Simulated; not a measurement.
# Sr2GaTaO6, r2SCAN: a self-consistent calculation at fixed positions

Program: an electronic-structure code (development build), plane waves with its own PAW datasets. The cell is strained, with displaced atoms. It was generated, and needn't be a real material.

## Input

Lengths are in Å, energies in eV and positions fractional. Keys for the starting density, mixing and convergence are left out.

```yaml
crystal:
  lattice:
    - [-0.020101, 5.704751, 0.04623]
    - [5.57076, -0.020101, 0.029502]
    - [2.754441, 2.809593, -3.867037]
  atoms:
    - { symbol: Sr, position: [0.793076, 0.290224, 0.471799] }
    - { symbol: Sr, position: [0.256663, 0.722644, 0.553982] }
    - { symbol: Ga, position: [0.96737, 0.016031, 0.024237] }
    - { symbol: Ta, position: [0.485889, 0.471221, 0.028923] }
    - { symbol: O, position: [0.243878, 0.236035, 0.493661] }
    - { symbol: O, position: [0.742537, 0.716797, 0.505401] }
    - { symbol: O, position: [0.211106, 0.246315, 0.029715] }
    - { symbol: O, position: [0.245303, 0.777149, 0.995481] }
    - { symbol: O, position: [0.773403, 0.71105, 0.024161] }
    - { symbol: O, position: [0.741579, 0.271073, 0.987971] }
kpoints:
  mp_grid: { grid: [4, 4, 5], shift: [0.0, 0.5, 0.5] }
magnetization:
  spin_polarized: false
scf:
  occupations: { method: fermi_dirac, width: 0.0177 }
  lower_state_search: "off"
hamiltonian:
  pseudopotentials: { kind: paw }
  xc: r2scan
basis:
  ecutwfc: 500
```

## Result

- Free energy: -24269.3927 eV per cell, -2426.9393 eV per atom (its zero depends on the PAW datasets)
- Energy extrapolated to zero smearing: -24269.3927 eV per cell
- Valence electrons: 82
- k-points at the start of the run: 40
- Spin: not polarised

Electrons near each atom are the smooth valence density's integral over a sphere (radii in Å: Sr 1.40, Ga 1.40, Ta 1.40, O 0.95). The spheres may overlap, only waves up to 11 Å⁻¹ are summed, and the values aren't ionic charges.

| Atom | Electrons |
|---|---|
| Sr 1 | 8.10 |
| Sr 2 | 8.06 |
| Ga 3 | 12.92 |
| Ta 4 | 12.17 |
| O 5 | 5.87 |
| O 6 | 5.81 |
| O 7 | 5.82 |
| O 8 | 5.71 |
| O 9 | 5.76 |
| O 10 | 5.89 |

Long-wave Fourier components of the smooth valence density, as its integral over the cell times exp(-iG·r), in electrons:

| h k l | d, Å | Re | Im |
|---|---|---|---|
| 1 0 0 | 4.643 | 4.81 | 1.21 |
| 1 0 1 | 4.570 | 4.62 | 0.51 |
| 0 1 0 | 4.558 | -2.88 | -2.67 |
| 0 1 1 | 4.512 | -0.07 | -2.42 |
| 1 -1 0 | 4.000 | 15.9 | -0.26 |
| 1 1 1 | 3.971 | 16.8 | 4.87 |
| 0 0 1 | 3.904 | 16.6 | -3.32 |
| 2 0 1 | 2.852 | 14.3 | -0.97 |
| 1 1 0 | 2.811 | 13.8 | -3.29 |
| 1 -1 -1 | 2.799 | 13.0 | 4.51 |
| 1 -1 1 | 2.788 | 13.0 | -5.18 |
| 0 2 1 | 2.785 | 13.6 | 0.61 |
| 1 1 2 | 2.758 | 13.5 | -5.57 |
| 2 -1 0 | 2.428 | 6.14 | 3.81 |

This state isn't known to be the ground state.
